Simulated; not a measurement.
# TmZn2, a composed functional: a self-consistent calculation at fixed positions

Program: an electronic-structure code (development build), plane waves with its own PAW datasets. The cell is a known structure type with other elements put in, at an estimated volume. It was generated, and needn't be a real material.

## Input

Lengths are in Å, energies in eV and positions fractional. Keys for the starting density, mixing and convergence are left out.

```yaml
crystal:
  lattice:
    - [2.172151, 3.762273, 0.0]
    - [-2.172151, 3.762273, 0.0]
    - [0.0, 0.0, 3.038341]
  atoms:
    - { symbol: Tm, position: [0.0, 0.0, 0.0] }
    - { symbol: Zn, position: [0.3333, 0.3334, 0.42] }
    - { symbol: Zn, position: [0.6667, 0.6666, 0.58] }
kpoints:
  mp_grid: { grid: [5, 5, 6], shift: [0.0, 0.0, 0.0] }
magnetization:
  spin_polarized: false
scf:
  occupations: { method: methfessel_paxton, width: 0.0825 }
  lower_state_search: standard
hamiltonian:
  pseudopotentials: { kind: paw }
  xc: { exchange: r2scan, correlation: pbesol }
basis:
  ecutwfc: 500
```

## Result

- Free energy: -19594.7829 eV per cell, -6531.5943 eV per atom (its zero depends on the PAW datasets)
- Energy extrapolated to zero smearing: -19594.7828 eV per cell
- Valence electrons: 47
- k-points at the start of the run: 48
- Spin: not polarised

Electrons near each atom are the smooth valence density's integral over a sphere (radii in Å: Tm 1.40, Zn 1.40). The spheres may overlap, only waves up to 11 Å⁻¹ are summed, and the values aren't ionic charges.

| Atom | Electrons |
|---|---|
| Tm 1 | 21.08 |
| Zn 2 | 11.55 |
| Zn 3 | 11.55 |

Long-wave Fourier components of the smooth valence density, as its integral over the cell times exp(-iG·r), in electrons:

| h k l | d, Å | Re | Im |
|---|---|---|---|
| 0 1 0 | 3.762 | 8.22 | 0.00 |
| 1 0 0 | 3.762 | 8.23 | 0.00 |
| 1 1 0 | 3.762 | 8.23 | 0.00 |
| 0 0 1 | 3.038 | 0.91 | 0.00 |
| 0 1 1 | 2.364 | 13.8 | 0.00 |
| 0 1 -1 | 2.364 | 25.9 | 0.00 |
| 1 0 1 | 2.364 | 13.8 | 0.00 |
| 1 0 -1 | 2.364 | 25.9 | 0.00 |
| 1 1 1 | 2.364 | 25.9 | 0.00 |
| 1 1 -1 | 2.364 | 13.8 | 0.00 |
| 1 -1 0 | 2.172 | 26.0 | 0.00 |
| 1 2 0 | 2.172 | 26.0 | 0.00 |
| 2 1 0 | 2.172 | 26.0 | 0.00 |
| 0 2 0 | 1.881 | 4.97 | 0.00 |

This state isn't known to be the ground state.
